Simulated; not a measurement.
# LaGe2As2, r2SCAN: a self-consistent calculation at fixed positions

Program: an electronic-structure code (development build), plane waves with its own PAW datasets. The cell is a known structure type with other elements put in, then strained and with its atoms displaced. It was generated, and needn't be a real material.

## Input

Lengths are in Å, energies in eV and positions fractional. Keys for the starting density, mixing and convergence are left out.

```yaml
crystal:
  lattice:
    - [1.989582, 3.480435, 0.076588]
    - [-2.037325, 3.508, 0.004925]
    - [0.165597, -2.231182, 8.267512]
  atoms:
    - { symbol: La, position: [0.582075, 0.496636, 0.509417] }
    - { symbol: Ge, position: [0.754626, 0.715503, 0.134665] }
    - { symbol: Ge, position: [0.210745, 0.349297, 0.852694] }
    - { symbol: As, position: [0.054468, 0.148434, 0.297252] }
    - { symbol: As, position: [0.856939, 0.927347, 0.69959] }
kpoints:
  mp_grid: { grid: [5, 5, 2], shift: [0.5, 0.5, 0.0] }
magnetization:
  spin_polarized: false
scf:
  occupations: { method: fermi_dirac }
  lower_state_search: "off"
hamiltonian:
  pseudopotentials: { kind: paw }
  xc: r2scan
basis:
  ecutwfc: 500
```

## Result

- Free energy: -24600.2076 eV per cell, -4920.0415 eV per atom (its zero depends on the PAW datasets)
- Energy extrapolated to zero smearing: -24600.1632 eV per cell
- Valence electrons: 69
- k-points at the start of the run: 26
- Spin: not polarised

Electrons near each atom are the smooth valence density's integral over a sphere (radii in Å: La 1.40, Ge 1.40, As 1.40). The spheres may overlap, only waves up to 11 Å⁻¹ are summed, and the values aren't ionic charges.

| Atom | Electrons |
|---|---|
| La 1 | 8.53 |
| Ge 2 | 12.61 |
| Ge 3 | 12.68 |
| As 4 | 14.34 |
| As 5 | 14.37 |

Long-wave Fourier components of the smooth valence density, as its integral over the cell times exp(-iG·r), in electrons:

| h k l | d, Å | Re | Im |
|---|---|---|---|
| 0 0 1 | 8.289 | -1.29 | 1.13 |
| 0 0 2 | 4.144 | -17.8 | -1.49 |
| 0 1 0 | 3.465 | 3.15 | -2.42 |
| 1 0 0 | 3.453 | 15.7 | 7.72 |
| 1 1 -1 | 3.448 | 6.07 | 3.81 |
| 0 1 -1 | 3.395 | -6.39 | 3.18 |
| 1 1 0 | 3.384 | -9.90 | -0.26 |
| 1 0 -1 | 3.302 | -3.23 | -1.33 |
| 1 0 1 | 3.084 | 4.20 | -4.58 |
| 0 1 1 | 3.031 | -4.09 | 2.32 |
| 1 1 -2 | 3.015 | -2.94 | -3.38 |
| 0 1 -2 | 2.894 | -37.5 | 8.79 |
| 1 1 1 | 2.891 | -38.4 | 1.80 |
| 1 0 -2 | 2.788 | -40.1 | -4.14 |

This state isn't known to be the ground state.
